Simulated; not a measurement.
# O7In2Ir2, a composed functional: a self-consistent calculation at fixed positions

Program: an electronic-structure code (development build), plane waves with its own PAW datasets. The cell is a known structure type with other elements put in, at an estimated volume. It was generated, and needn't be a real material.

## Input

Lengths are in Å, energies in eV and positions fractional. Keys for the starting density, mixing and convergence are left out.

```yaml
crystal:
  lattice:
    - [-3.25805648, 0.0, 4.31111548]
    - [1.00940421, -4.74885208, 0.0]
    - [3.25805648, 0.0, 4.31111548]
  atoms:
    - { symbol: O, position: [0.0, 0.0, 0.0] }
    - { symbol: O, position: [0.59, 0.782, 0.41] }
    - { symbol: O, position: [0.41, 0.218, 0.59] }
    - { symbol: O, position: [0.922, 0.289, 0.402] }
    - { symbol: O, position: [0.402, 0.711, 0.922] }
    - { symbol: O, position: [0.078, 0.711, 0.598] }
    - { symbol: O, position: [0.598, 0.289, 0.078] }
    - { symbol: In, position: [0.307, 0.5, 0.307] }
    - { symbol: In, position: [0.693, 0.5, 0.693] }
    - { symbol: Ir, position: [0.768, 0.092, 0.232] }
    - { symbol: Ir, position: [0.232, 0.908, 0.768] }
kpoints:
  mp_grid: { grid: [4, 4, 4], shift: [0.0, 0.0, 0.0] }
magnetization:
  spin_polarized: false
scf:
  occupations: { method: tetrahedron }
  lower_state_search: "off"
hamiltonian:
  pseudopotentials: { kind: paw }
  xc: { exchange: pbe, correlation: lyp }
basis:
  ecutwfc: 420
```

## Result

- Free energy: -38988.3981 eV per cell, -3544.3998 eV per atom (its zero depends on the PAW datasets)
- Valence electrons: 102
- k-points at the start of the run: 24
- Spin: not polarised

Electrons near each atom are the smooth valence density's integral over a sphere (radii in Å: O 0.95, In 1.40, Ir 1.40). The spheres may overlap, only waves up to 11 Å⁻¹ are summed, and the values aren't ionic charges.

| Atom | Electrons |
|---|---|
| O 1 | 6.29 |
| O 2 | 5.99 |
| O 3 | 5.99 |
| O 4 | 5.97 |
| O 5 | 5.97 |
| O 6 | 5.97 |
| O 7 | 5.97 |
| In 8 | 11.84 |
| In 9 | 11.84 |
| Ir 10 | 18.69 |
| Ir 11 | 18.69 |

Long-wave Fourier components of the smooth valence density, as its integral over the cell times exp(-iG·r), in electrons:

| h k l | d, Å | Re | Im |
|---|---|---|---|
| 0 0 1 | 5.125 | -7.29 | 0.00 |
| 1 0 0 | 5.125 | -7.29 | 0.00 |
| 0 1 0 | 4.749 | 4.39 | 0.00 |
| 1 0 1 | 4.311 | 17.0 | 0.00 |
| 0 1 1 | 3.816 | -6.08 | 0.00 |
| 1 -1 0 | 3.816 | -6.08 | 0.00 |
| 0 1 -1 | 3.225 | 26.4 | 0.00 |
| 1 1 0 | 3.225 | 26.4 | 0.00 |
| 1 1 1 | 3.192 | 37.8 | 0.00 |
| 1 -1 1 | 3.192 | 37.8 | 0.00 |
| 1 0 -1 | 3.187 | -14.2 | 0.00 |
| 1 -1 -1 | 2.945 | -33.4 | 0.00 |
| 1 0 2 | 2.620 | 9.78 | 0.00 |
| 2 0 1 | 2.620 | 9.78 | 0.00 |

This state isn't known to be the ground state.
